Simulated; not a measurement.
# SnZnIn, a composed functional: a self-consistent calculation at fixed positions

Program: an electronic-structure code (development build), plane waves with its own PAW datasets. The cell is a known structure type with other elements put in, then strained and with its atoms displaced. It was generated, and needn't be a real material.

## Input

Lengths are in Å, energies in eV and positions fractional. Keys for the starting density, mixing and convergence are left out.

```yaml
crystal:
  lattice:
    - [-0.015631, 3.292195, 3.249644]
    - [3.220984, -0.005426, 3.23944]
    - [3.222498, 3.283503, -0.00694]
  atoms:
    - { symbol: Sn, position: [0.989354, 0.011824, 0.996276] }
    - { symbol: Zn, position: [0.536434, 0.470103, 0.476019] }
    - { symbol: In, position: [0.221102, 0.286168, 0.253641] }
kpoints:
  mp_grid: { grid: [5, 5, 5], shift: [0.0, 0.0, 0.5] }
magnetization:
  spin_polarized: false
scf:
  occupations: { method: fermi_dirac }
  lower_state_search: "off"
hamiltonian:
  pseudopotentials: { kind: paw }
  xc: { exchange: r2scan, correlation: pbesol }
basis:
  ecutwfc: 500
```

## Result

- Free energy: -14998.1441 eV per cell, -4999.3814 eV per atom (its zero depends on the PAW datasets)
- Energy extrapolated to zero smearing: -14998.1294 eV per cell
- Valence electrons: 39
- k-points at the start of the run: 63
- Spin: not polarised

Electrons near each atom are the smooth valence density's integral over a sphere (radii in Å: Sn 1.40, Zn 1.40, In 1.40). The spheres may overlap, only waves up to 11 Å⁻¹ are summed, and the values aren't ionic charges.

| Atom | Electrons |
|---|---|
| Sn 1 | 12.32 |
| Zn 2 | 11.13 |
| In 3 | 11.68 |

Long-wave Fourier components of the smooth valence density, as its integral over the cell times exp(-iG·r), in electrons:

| h k l | d, Å | Re | Im |
|---|---|---|---|
| 1 0 0 | 3.773 | 2.12 | -6.07 |
| 0 0 1 | 3.759 | 0.16 | -10.2 |
| 0 1 0 | 3.757 | -1.64 | -11.2 |
| 1 1 1 | 3.748 | 0.92 | 8.07 |
| 1 0 1 | 3.291 | 9.52 | -1.19 |
| 1 1 0 | 3.248 | 9.42 | -0.06 |
| 0 1 1 | 3.229 | 9.13 | 4.48 |
| 2 1 1 | 2.313 | 19.0 | 0.31 |
| 0 1 -1 | 2.310 | 19.0 | -1.51 |
| 1 -1 0 | 2.310 | 17.9 | 0.26 |
| 1 1 2 | 2.300 | 18.8 | 1.56 |
| 1 0 -1 | 2.296 | 18.4 | -1.21 |
| 1 2 1 | 2.284 | 18.3 | 0.08 |
| 2 0 1 | 1.982 | -2.52 | 7.08 |

This state isn't known to be the ground state.
